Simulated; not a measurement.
# Ni4HoCd, PBE0: a self-consistent calculation at fixed positions

Program: an electronic-structure code (development build), plane waves with its own PAW datasets. The cell is a known structure type with other elements put in, at an estimated volume. It was generated, and needn't be a real material.

## Input

Lengths are in Å, energies in eV and positions fractional. Keys for the starting density, mixing and convergence are left out.

```yaml
crystal:
  lattice:
    - [0.0, 3.41862, 3.41862]
    - [3.41862, 0.0, 3.41862]
    - [3.41862, 3.41862, 0.0]
  atoms:
    - { symbol: Ni, position: [0.62567, 0.62567, 0.62567] }
    - { symbol: Ni, position: [0.12299, 0.62567, 0.62567] }
    - { symbol: Ni, position: [0.62567, 0.62567, 0.12299] }
    - { symbol: Ni, position: [0.62567, 0.12299, 0.62567] }
    - { symbol: Ho, position: [0.25, 0.25, 0.25] }
    - { symbol: Cd, position: [0.0, 0.0, 0.0] }
kpoints:
  mp_grid: { grid: [3, 3, 3], shift: [0, 0, 0] }
magnetization:
  spin_polarized: false
scf:
  occupations: { method: fermi_dirac, width: 0.1047 }
hamiltonian:
  pseudopotentials: { kind: paw }
  xc: pbe0
basis:
  ecutwfc: 420
```

## Result

The hybrid ran on the mesh above. Its free energy and density were then corrected to a 5×5×5 mesh, by adding the change that a PBE run showed between the two meshes.

- Free energy: -42922.8518 eV per cell, -7153.8086 eV per atom (its zero depends on the PAW datasets)
- Valence electrons: 113
- Spin: not polarised

Electrons near each atom are the smooth valence density's integral over a sphere (radii in Å: Ni 1.38, Ho 1.40, Cd 1.40). The spheres may overlap, only waves up to 11 Å⁻¹ are summed, and the values aren't ionic charges.

| Atom | Electrons |
|---|---|
| Ni 1 | 18.03 |
| Ni 2 | 18.03 |
| Ni 3 | 18.03 |
| Ni 4 | 18.04 |
| Ho 5 | 19.06 |
| Cd 6 | 19.01 |

Long-wave Fourier components of the smooth valence density, as its integral over the cell times exp(-iG·r), in electrons:

| h k l | d, Å | Re | Im |
|---|---|---|---|
| 0 0 1 | 3.947 | -5.66 | 6.05 |
| 0 1 0 | 3.947 | -5.64 | 6.03 |
| 1 0 0 | 3.947 | -5.65 | 6.03 |
| 1 1 1 | 3.947 | -5.65 | -6.03 |
| 0 1 1 | 3.419 | -0.49 | -0.01 |
| 1 0 1 | 3.419 | -0.51 | 0.00 |
| 1 1 0 | 3.419 | -0.51 | 0.01 |
| 0 1 -1 | 2.417 | 22.6 | 0.00 |
| 1 0 -1 | 2.417 | 22.6 | 0.00 |
| 1 1 2 | 2.417 | 22.6 | 0.00 |
| 1 2 1 | 2.417 | 22.6 | 0.00 |
| 1 -1 0 | 2.417 | 22.6 | 0.00 |
| 2 1 1 | 2.417 | 22.6 | 0.00 |
| 0 1 2 | 2.062 | 24.9 | 24.7 |

This state isn't known to be the ground state.
